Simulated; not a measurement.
# Cs2MoCl6, PBE: a self-consistent calculation at fixed positions

Program: an electronic-structure code (development build), plane waves with its own PAW datasets. The cell is strained, with displaced atoms. It was generated, and needn't be a real material.

## Input

Lengths are in Å, energies in eV and positions fractional. Keys for the starting density, mixing and convergence are left out.

```yaml
crystal:
  lattice:
    - [-0.041882, 5.232799, 5.242244]
    - [5.169434, 0.036456, 5.163906]
    - [5.221077, 5.206104, -0.015187]
  atoms:
    - { symbol: Cs, position: [0.285539, 0.242109, 0.211309] }
    - { symbol: Cs, position: [0.768193, 0.772753, 0.708176] }
    - { symbol: Mo, position: [0.999147, 0.992116, 0.025181], spin: 2.0 }
    - { symbol: Cl, position: [0.209926, 0.77786, 0.218564] }
    - { symbol: Cl, position: [0.223363, 0.759833, 0.76113] }
    - { symbol: Cl, position: [0.738073, 0.263364, 0.771263] }
    - { symbol: Cl, position: [0.789576, 0.271674, 0.186067] }
    - { symbol: Cl, position: [0.198112, 0.190588, 0.801145] }
    - { symbol: Cl, position: [0.779652, 0.747222, 0.224273] }
kpoints:
  mp_grid: { grid: [3, 3, 3], shift: [0.0, 0.5, 0.0] }
magnetization:
  spin_polarized: true
scf:
  occupations: { method: fermi_dirac }
hamiltonian:
  pseudopotentials: { kind: paw }
  xc: pbe
basis:
  ecutwfc: 420
```

## Result

- Free energy: -22786.1443 eV per cell, -2531.7938 eV per atom (its zero depends on the PAW datasets)
- Energy extrapolated to zero smearing: -22786.0624 eV per cell
- Valence electrons: 74
- k-points at the start of the run: 14
- Spin: collinear
- Total spin moment of the cell: about 2.0 μB

Electrons near each atom are the smooth valence density's integral over a sphere (radii in Å: Cs 1.40, Mo 1.40, Cl 1.28). The spheres may overlap, only waves up to 11 Å⁻¹ are summed, and the values aren't ionic charges. The spin moments are the program's own, from other spheres that don't overlap.

| Atom | Electrons | Spin moment, μB |
|---|---|---|
| Cs 1 | 6.69 | 0.00 |
| Cs 2 | 6.69 | 0.01 |
| Mo 3 | 13.02 | 1.03 |
| Cl 4 | 6.42 | 0.05 |
| Cl 5 | 6.20 | 0.01 |
| Cl 6 | 6.20 | 0.00 |
| Cl 7 | 6.27 | 0.03 |
| Cl 8 | 6.46 | 0.05 |
| Cl 9 | 6.23 | 0.02 |

Long-wave Fourier components of the smooth valence density, as the integral over the cell of the density times exp(-iG·r), in electrons:

| h k l | d, Å | Re | Im |
|---|---|---|---|
| 1 0 0 | 6.072 | 17.5 | 0.64 |
| 0 0 1 | 6.030 | 18.9 | -1.42 |
| 1 1 1 | 6.007 | 15.7 | -0.31 |
| 0 1 0 | 5.951 | 15.0 | 0.88 |
| 0 1 1 | 5.216 | 10.5 | -4.21 |
| 1 1 0 | 5.210 | 11.7 | -0.65 |
| 1 0 1 | 5.201 | 10.8 | -3.53 |
| 1 0 -1 | 3.719 | 9.90 | -0.34 |
| 2 1 1 | 3.703 | 10.1 | -6.16 |
| 1 1 2 | 3.687 | 8.83 | -1.52 |
| 1 -1 0 | 3.679 | 8.80 | -5.63 |
| 0 1 -1 | 3.659 | 8.67 | -3.60 |
| 1 2 1 | 3.653 | 9.45 | -3.57 |
| 2 1 0 | 3.167 | 7.67 | -1.61 |

This state isn't known to be the ground state.
